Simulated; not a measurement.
# Au6Ge2Sr2, PBE: a self-consistent calculation at fixed positions

Program: an electronic-structure code (development build), plane waves with its own PAW datasets. The cell is strained, with displaced atoms. It was generated, and needn't be a real material.

## Input

Lengths are in Å, energies in eV and positions fractional. Keys for the starting density, mixing and convergence are left out.

```yaml
crystal:
  lattice:
    - [6.151192, 0.001491, 0.002375]
    - [0.001491, 6.146343, 0.001529]
    - [0.002089, 0.001345, 5.404248]
  atoms:
    - { symbol: Au, position: [0.968782, 0.487722, 0.442248] }
    - { symbol: Au, position: [0.942219, 0.993411, 0.514163] }
    - { symbol: Au, position: [0.48303, 0.999934, 0.502701] }
    - { symbol: Au, position: [0.488039, 0.507369, 0.523566] }
    - { symbol: Au, position: [0.205846, 0.246087, 0.833815] }
    - { symbol: Au, position: [0.78025, 0.737463, 0.176737] }
    - { symbol: Ge, position: [0.244722, 0.254827, 0.279668] }
    - { symbol: Ge, position: [0.735812, 0.777076, 0.73694] }
    - { symbol: Sr, position: [0.279039, 0.725859, 0.01233] }
    - { symbol: Sr, position: [0.713898, 0.265442, 0.021883] }
kpoints:
  mp_grid: { grid: [3, 3, 4], shift: [0.0, 0.5, 0.0] }
magnetization:
  spin_polarized: false
scf:
  occupations: { method: fermi_dirac }
  lower_state_search: "off"
hamiltonian:
  pseudopotentials: { kind: paw }
  xc: pbe
basis:
  ecutwfc: 420
```

## Result

- Free energy: -94577.1785 eV per cell, -9457.7178 eV per atom (its zero depends on the PAW datasets)
- Energy extrapolated to zero smearing: -94577.1102 eV per cell
- Valence electrons: 162
- k-points at the start of the run: 19
- Spin: not polarised

Electrons near each atom are the smooth valence density's integral over a sphere (radii in Å: Au 1.40, Ge 1.40, Sr 1.40). The spheres may overlap, only waves up to 11 Å⁻¹ are summed, and the values aren't ionic charges.

| Atom | Electrons |
|---|---|
| Au 1 | 18.10 |
| Au 2 | 18.12 |
| Au 3 | 18.02 |
| Au 4 | 17.99 |
| Au 5 | 17.97 |
| Au 6 | 18.22 |
| Ge 7 | 13.42 |
| Ge 8 | 13.68 |
| Sr 9 | 8.08 |
| Sr 10 | 8.09 |

Long-wave Fourier components of the smooth valence density, as its integral over the cell times exp(-iG·r), in electrons:

| h k l | d, Å | Re | Im |
|---|---|---|---|
| 1 0 0 | 6.151 | 2.55 | 6.40 |
| 0 1 0 | 6.146 | -1.09 | -0.11 |
| 0 0 1 | 5.404 | -36.5 | -3.59 |
| 1 1 0 | 4.349 | -39.5 | -0.56 |
| 1 -1 0 | 4.347 | 38.2 | 6.68 |
| 1 0 1 | 4.061 | 6.36 | -11.0 |
| 0 1 1 | 4.059 | -0.60 | 8.30 |
| 1 0 -1 | 4.058 | -1.00 | 1.59 |
| 0 1 -1 | 4.058 | -5.50 | -8.17 |
| 1 1 1 | 3.390 | 3.08 | 5.13 |
| 1 -1 1 | 3.387 | -9.81 | 4.97 |
| 1 -1 -1 | 3.387 | 8.38 | -10.9 |
| 1 1 -1 | 3.387 | -1.12 | -8.46 |
| 2 0 0 | 3.076 | -5.84 | 12.2 |

This state isn't known to be the ground state.
